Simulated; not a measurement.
# Fe4Na4O6, PBE: a self-consistent calculation at fixed positions

Program: an electronic-structure code (development build), plane waves with its own PAW datasets. The cell is a known structure type with other elements put in, then strained and with its atoms displaced. It was generated, and needn't be a real material.

## Input

Lengths are in Å, energies in eV and positions fractional. Keys for the starting density, mixing and convergence are left out.

```yaml
crystal:
  lattice:
    - [5.745774, -0.021687, -0.042588]
    - [-0.022179, 5.924443, 0.019429]
    - [-2.726338, 0.027184, 5.177468]
  atoms:
    - { symbol: Fe, position: [0.354135, 0.131298, 0.054795] }
    - { symbol: Fe, position: [0.66519, 0.631441, 0.421351] }
    - { symbol: Fe, position: [0.701679, 0.898502, 0.941386] }
    - { symbol: Fe, position: [0.316278, 0.383773, 0.548979] }
    - { symbol: Na, position: [0.172158, 0.815828, 0.45341] }
    - { symbol: Na, position: [0.875892, 0.35424, 0.12871] }
    - { symbol: Na, position: [0.892488, 0.160023, 0.560572] }
    - { symbol: Na, position: [0.169268, 0.679999, 0.887805] }
    - { symbol: O, position: [0.401688, 0.444707, 0.248987] }
    - { symbol: O, position: [0.654449, 0.87227, 0.258052] }
    - { symbol: O, position: [0.630397, 0.603791, 0.716431] }
    - { symbol: O, position: [0.367557, 0.079802, 0.779196] }
    - { symbol: O, position: [0.028865, 0.018575, 0.996099] }
    - { symbol: O, position: [0.003966, 0.502988, 0.499675] }
kpoints:
  mp_grid: { grid: [4, 3, 4], shift: [0.5, 0.0, 0.5] }
magnetization:
  spin_polarized: false
scf:
  occupations: { method: fermi_dirac }
  lower_state_search: "off"
hamiltonian:
  pseudopotentials: { kind: paw }
  xc: pbe
basis:
  ecutwfc: 420
```

## Result

- Free energy: -27266.7819 eV per cell, -1947.6273 eV per atom (its zero depends on the PAW datasets)
- Energy extrapolated to zero smearing: -27266.5078 eV per cell
- Valence electrons: 136
- k-points at the start of the run: 24
- Spin: not polarised

Electrons near each atom are the smooth valence density's integral over a sphere (radii in Å: Fe 1.40, Na 1.40, O 0.95). The spheres may overlap, only waves up to 11 Å⁻¹ are summed, and the values aren't ionic charges.

| Atom | Electrons |
|---|---|
| Fe 1 | 16.61 |
| Fe 2 | 17.38 |
| Fe 3 | 15.97 |
| Fe 4 | 16.01 |
| Na 5 | 8.52 |
| Na 6 | 8.51 |
| Na 7 | 8.50 |
| Na 8 | 8.46 |
| O 9 | 5.67 |
| O 10 | 5.71 |
| O 11 | 5.62 |
| O 12 | 5.73 |
| O 13 | 5.66 |
| O 14 | 5.74 |

Long-wave Fourier components of the smooth valence density, as its integral over the cell times exp(-iG·r), in electrons:

| h k l | d, Å | Re | Im |
|---|---|---|---|
| 0 1 0 | 5.924 | -0.91 | 2.68 |
| 0 0 1 | 5.157 | -3.19 | -2.10 |
| 1 0 0 | 5.064 | -10.3 | -1.73 |
| 1 0 -1 | 4.974 | -9.59 | -1.37 |
| 0 1 1 | 3.902 | 32.6 | 2.13 |
| 0 1 -1 | 3.877 | 36.2 | -9.07 |
| 1 -1 0 | 3.856 | 20.5 | 4.43 |
| 1 1 0 | 3.843 | -18.2 | 0.27 |
| 1 -1 -1 | 3.828 | -9.76 | -3.42 |
| 1 1 -1 | 3.791 | -5.67 | 3.59 |
| 1 0 1 | 2.978 | 3.68 | 3.83 |
| 0 2 0 | 2.962 | 5.17 | -2.24 |
| 1 0 -2 | 2.923 | 20.7 | -3.78 |
| 2 0 -1 | 2.872 | -3.31 | 8.24 |

This state isn't known to be the ground state.
